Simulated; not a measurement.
# NiI, revPBE: a self-consistent calculation at fixed positions

Program: an electronic-structure code (development build), plane waves with its own PAW datasets. The cell is a known structure type with other elements put in, at an estimated volume. It was generated, and needn't be a real material.

## Input

Lengths are in Å, energies in eV and positions fractional. Keys for the starting density, mixing and convergence are left out.

```yaml
crystal:
  lattice:
    - [3.964431, 0.0, 0.0]
    - [0.0, 3.964431, 0.0]
    - [0.0, 0.0, 3.964431]
  atoms:
    - { symbol: Ni, position: [0.0, 0.0, 0.0] }
    - { symbol: I, position: [0.5, 0.5, 0.5] }
kpoints:
  mp_grid: { grid: [5, 5, 5], shift: [0.0, 0.0, 0.0] }
magnetization:
  spin_polarized: false
scf:
  occupations: { method: fermi_dirac }
  lower_state_search: "off"
hamiltonian:
  pseudopotentials: { kind: paw }
  xc: revpbe
basis:
  ecutwfc: 420
```

## Result

- Free energy: -13360.5049 eV per cell, -6680.2524 eV per atom (its zero depends on the PAW datasets)
- Energy extrapolated to zero smearing: -13360.4014 eV per cell
- Valence electrons: 35
- k-points at the start of the run: 10
- Spin: not polarised

Electrons near each atom are the smooth valence density's integral over a sphere (radii in Å: Ni 1.38, I 1.40). The spheres may overlap, only waves up to 11 Å⁻¹ are summed, and the values aren't ionic charges.

| Atom | Electrons |
|---|---|
| Ni 1 | 16.71 |
| I 2 | 14.99 |

Long-wave Fourier components of the smooth valence density, as its integral over the cell times exp(-iG·r), in electrons:

| h k l | d, Å | Re | Im |
|---|---|---|---|
| 0 0 1 | 3.964 | 2.73 | 0.00 |
| 0 1 0 | 3.964 | 2.73 | 0.00 |
| 1 0 0 | 3.964 | 2.73 | 0.00 |
| 0 1 1 | 2.803 | 22.6 | 0.00 |
| 0 1 -1 | 2.803 | 22.6 | 0.00 |
| 1 0 1 | 2.803 | 22.6 | 0.00 |
| 1 0 -1 | 2.803 | 22.6 | 0.00 |
| 1 1 0 | 2.803 | 22.6 | 0.00 |
| 1 -1 0 | 2.803 | 22.6 | 0.00 |
| 1 1 1 | 2.289 | 4.08 | 0.00 |
| 1 1 -1 | 2.289 | 4.08 | 0.00 |
| 1 -1 1 | 2.289 | 4.08 | 0.00 |
| 1 -1 -1 | 2.289 | 4.08 | 0.00 |
| 0 0 2 | 1.982 | 16.9 | 0.00 |

This state isn't known to be the ground state.
